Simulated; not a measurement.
# N8C4Pb4, r2SCAN: a self-consistent calculation at fixed positions

Program: an electronic-structure code (development build), plane waves with its own PAW datasets. The cell matches entry 2310547 of the Crystallography Open Database, at 0.984 times its volume per atom.

## Input

Lengths are in Å, energies in eV and positions fractional. Keys for the starting density, mixing and convergence are left out.

```yaml
crystal:
  lattice:
    - [5.52239282, 0.0, 0.0]
    - [0.0, 11.66733525, 0.0]
    - [0.0, 0.0, 3.84568576]
  atoms:
    - { symbol: "N", position: [0.43, 0.144, 0.475] }
    - { symbol: "N", position: [0.57, 0.856, 0.975] }
    - { symbol: "N", position: [0.07, 0.644, 0.975] }
    - { symbol: "N", position: [0.93, 0.356, 0.475] }
    - { symbol: C, position: [0.62, 0.102, 0.46] }
    - { symbol: C, position: [0.38, 0.898, 0.96] }
    - { symbol: C, position: [0.88, 0.602, 0.96] }
    - { symbol: C, position: [0.12, 0.398, 0.46] }
    - { symbol: Pb, position: [0.1071, 0.1359, 0.0] }
    - { symbol: Pb, position: [0.8929, 0.8641, 0.5] }
    - { symbol: Pb, position: [0.3929, 0.6359, 0.5] }
    - { symbol: Pb, position: [0.6071, 0.3641, 0.0] }
    - { symbol: "N", position: [0.826, 0.059, 0.45] }
    - { symbol: "N", position: [0.174, 0.941, 0.95] }
    - { symbol: "N", position: [0.674, 0.559, 0.95] }
    - { symbol: "N", position: [0.326, 0.441, 0.45] }
kpoints:
  mp_grid: { grid: [3, 2, 5], shift: [0.5, 0.5, 0.0] }
magnetization:
  spin_polarized: false
scf:
  occupations: { method: gaussian, width: 0.0239 }
hamiltonian:
  pseudopotentials: { kind: paw }
  xc: r2scan
basis:
  ecutwfc: 500
```

## Result

- Free energy: -51767.0602 eV per cell, -3235.4413 eV per atom (its zero depends on the PAW datasets)
- Energy extrapolated to zero smearing: -51767.0602 eV per cell
- Valence electrons: 112
- k-points at the start of the run: 6
- Spin: not polarised

Electrons near each atom are the smooth valence density's integral over a sphere (radii in Å: N 1.02, C 1.06, Pb 1.40). The spheres may overlap, only waves up to 11 Å⁻¹ are summed, and the values aren't ionic charges.

| Atom | Electrons |
|---|---|
| N 1 | 5.44 |
| N 2 | 5.44 |
| N 3 | 5.44 |
| N 4 | 5.44 |
| C 5 | 5.45 |
| C 6 | 5.45 |
| C 7 | 5.45 |
| C 8 | 5.45 |
| Pb 9 | 11.87 |
| Pb 10 | 11.87 |
| Pb 11 | 11.87 |
| Pb 12 | 11.87 |
| N 13 | 5.35 |
| N 14 | 5.35 |
| N 15 | 5.35 |
| N 16 | 5.35 |

Long-wave Fourier components of the smooth valence density, as its integral over the cell times exp(-iG·r), in electrons:

| h k l | d, Å | Re | Im |
|---|---|---|---|
| 0 2 0 | 5.834 | 6.63 | 0.00 |
| 1 1 0 | 4.992 | 12.4 | 0.00 |
| 1 -1 0 | 4.992 | 12.4 | 0.00 |
| 1 2 0 | 4.011 | -13.1 | 0.00 |
| 1 -2 0 | 4.011 | 13.1 | 0.00 |
| 0 1 1 | 3.652 | -5.15 | -3.00 |
| 0 1 -1 | 3.652 | 5.15 | -3.00 |
| 1 3 0 | 3.180 | -3.56 | 0.00 |
| 1 -3 0 | 3.180 | -3.56 | 0.00 |
| 1 1 1 | 3.046 | 4.26 | -24.4 |
| 1 1 -1 | 3.046 | -4.26 | -24.4 |
| 1 -1 1 | 3.046 | 4.26 | -24.4 |
| 1 -1 -1 | 3.046 | -4.26 | -24.4 |
| 0 4 0 | 2.917 | -45.4 | 0.00 |

This state isn't known to be the ground state.
